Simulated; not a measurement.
# Pd2F6Na2, PBE: a self-consistent calculation at fixed positions

Program: an electronic-structure code (development build), plane waves with its own PAW datasets. The cell is a known structure type with other elements put in, then strained and with its atoms displaced. It was generated, and needn't be a real material.

## Input

Lengths are in Å, energies in eV and positions fractional. Keys for the starting density, mixing and convergence are left out.

```yaml
crystal:
  lattice:
    - [-2.877496, 2.889861, 3.862151]
    - [2.869397, -2.788126, 3.77971]
    - [2.813708, 2.724337, -3.785789]
  atoms:
    - { symbol: Pd, position: [0.503593, 0.998312, 0.51112] }
    - { symbol: Pd, position: [0.983727, 0.495632, 0.491272] }
    - { symbol: F, position: [0.743229, 0.248704, 0.492289] }
    - { symbol: F, position: [0.253493, 0.741961, 0.494259] }
    - { symbol: Na, position: [0.25393, 0.248881, 0.997342] }
    - { symbol: Na, position: [0.753912, 0.757356, 0.004986] }
    - { symbol: F, position: [0.733885, 0.229133, 0.969883] }
    - { symbol: F, position: [0.244305, 0.278555, 0.51745] }
    - { symbol: F, position: [0.260796, 0.768019, 0.035806] }
    - { symbol: F, position: [0.763057, 0.716771, 0.500734] }
kpoints:
  mp_grid: { grid: [4, 4, 5], shift: [0.5, 0.5, 0.5] }
magnetization:
  spin_polarized: false
scf:
  occupations: { method: fermi_dirac, width: 0.0639 }
  lower_state_search: "off"
hamiltonian:
  pseudopotentials: { kind: paw }
  xc: pbe
basis:
  ecutwfc: 420
```

## Result

- Free energy: -21765.5457 eV per cell, -2176.5546 eV per atom (its zero depends on the PAW datasets)
- Energy extrapolated to zero smearing: -21765.5390 eV per cell
- Valence electrons: 96
- k-points at the start of the run: 40
- Spin: not polarised

Electrons near each atom are the smooth valence density's integral over a sphere (radii in Å: Pd 1.40, F 0.96, Na 1.40). The spheres may overlap, only waves up to 11 Å⁻¹ are summed, and the values aren't ionic charges.

| Atom | Electrons |
|---|---|
| Pd 1 | 18.39 |
| Pd 2 | 18.42 |
| F 3 | 6.84 |
| F 4 | 6.83 |
| Na 5 | 8.13 |
| Na 6 | 8.13 |
| F 7 | 6.84 |
| F 8 | 6.75 |
| F 9 | 6.78 |
| F 10 | 6.83 |

Long-wave Fourier components of the smooth valence density, as its integral over the cell times exp(-iG·r), in electrons:

| h k l | d, Å | Re | Im |
|---|---|---|---|
| 1 0 0 | 4.582 | -0.83 | 1.73 |
| 1 0 -1 | 4.563 | 0.13 | 0.01 |
| 0 1 0 | 4.556 | -0.76 | -0.28 |
| 0 1 -1 | 4.466 | 1.12 | -1.42 |
| 1 -1 0 | 4.038 | -25.7 | -0.94 |
| 0 0 1 | 3.948 | -25.3 | 0.07 |
| 1 1 -1 | 3.820 | 24.7 | 3.47 |
| 1 -1 -1 | 2.841 | 25.2 | -0.47 |
| 1 -1 1 | 2.806 | 24.5 | 1.45 |
| 2 0 -1 | 2.804 | -24.3 | -2.01 |
| 1 1 0 | 2.770 | -24.2 | 0.08 |
| 0 2 -1 | 2.747 | -24.5 | 0.08 |
| 1 1 -2 | 2.721 | -23.9 | -2.14 |
| 2 -1 -1 | 2.436 | -6.21 | 1.06 |

This state isn't known to be the ground state.
